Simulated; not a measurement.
# Bi2Fe2Br2S4, PBEsol: a self-consistent calculation at fixed positions

Program: an electronic-structure code (development build), plane waves with its own PAW datasets. The cell is a known structure type with other elements put in, at an estimated volume. It was generated, and needn't be a real material.

## Input

Lengths are in Å, energies in eV and positions fractional. Keys for the starting density, mixing and convergence are left out.

```yaml
crystal:
  lattice:
    - [0.0, 3.919636, 0.0]
    - [6.339122, -1.959818, 0.0]
    - [0.17485, 0.0, -9.361726]
  atoms:
    - { symbol: Bi, position: [0.28313, 0.56626, 0.30409] }
    - { symbol: Bi, position: [0.71687, 0.43374, 0.69591] }
    - { symbol: Fe, position: [0.0, 0.0, 0.5] }
    - { symbol: Fe, position: [0.0, 0.0, 0.0] }
    - { symbol: Br, position: [0.63792, 0.27584, 0.0724] }
    - { symbol: Br, position: [0.36208, 0.72416, 0.9276] }
    - { symbol: S, position: [0.9196, 0.8392, 0.2559] }
    - { symbol: S, position: [0.0804, 0.1608, 0.7441] }
    - { symbol: S, position: [0.3567, 0.7134, 0.5534] }
    - { symbol: S, position: [0.6433, 0.2866, 0.4466] }
kpoints:
  mp_grid: { grid: [5, 3, 2], shift: [0.0, 0.5, 0.5] }
magnetization:
  spin_polarized: true
  magnetic_field: -2.6
scf:
  occupations: { method: fermi_dirac, width: 0.0428 }
hamiltonian:
  pseudopotentials: { kind: paw }
  xc: pbesol
basis:
  ecutwfc: 420
```

## Result

- Free energy: -42396.9722 eV per cell, -4239.6972 eV per atom (its zero depends on the PAW datasets)
- Energy extrapolated to zero smearing: -42396.9352 eV per cell
- Valence electrons: 100
- k-points at the start of the run: 15
- Spin: collinear
- Total spin moment of the cell: about 0.0 μB

Electrons near each atom are the smooth valence density's integral over a sphere (radii in Å: Bi 1.40, Fe 1.40, Br 1.40, S 1.32). The spheres may overlap, only waves up to 11 Å⁻¹ are summed, and the values aren't ionic charges. The spin moments are the program's own, from other spheres that don't overlap.

| Atom | Electrons | Spin moment, μB |
|---|---|---|
| Bi 1 | 12.73 | -0.01 |
| Bi 2 | 12.73 | -0.01 |
| Fe 3 | 14.98 | -3.34 |
| Fe 4 | 14.94 | 3.39 |
| Br 5 | 6.04 | 0.08 |
| Br 6 | 6.04 | 0.08 |
| S 7 | 5.31 | -0.01 |
| S 8 | 5.31 | -0.01 |
| S 9 | 5.29 | -0.07 |
| S 10 | 5.29 | -0.07 |

Long-wave Fourier components of the smooth valence density, as its integral over the cell times exp(-iG·r), in electrons:

| h k l | d, Å | Re | Im |
|---|---|---|---|
| 0 0 1 | 9.362 | -8.51 | 0.00 |
| 0 1 0 | 6.338 | 7.31 | 0.00 |
| 0 1 1 | 5.294 | 16.6 | 0.00 |
| 0 1 -1 | 5.203 | -1.78 | 0.00 |
| 0 0 2 | 4.681 | 14.2 | 0.00 |
| 0 1 2 | 3.799 | 25.8 | 0.00 |
| 1 0 0 | 3.745 | 17.8 | 0.00 |
| 1 -1 0 | 3.745 | 17.8 | 0.00 |
| 0 1 -2 | 3.732 | 39.9 | 0.00 |
| 1 0 1 | 3.483 | -8.77 | 0.00 |
| 1 -1 -1 | 3.483 | -8.76 | 0.00 |
| 1 0 -1 | 3.470 | 9.94 | 0.00 |
| 1 -1 1 | 3.470 | 9.93 | 0.00 |
| 0 2 0 | 3.169 | 20.9 | 0.00 |

This state isn't known to be the ground state.
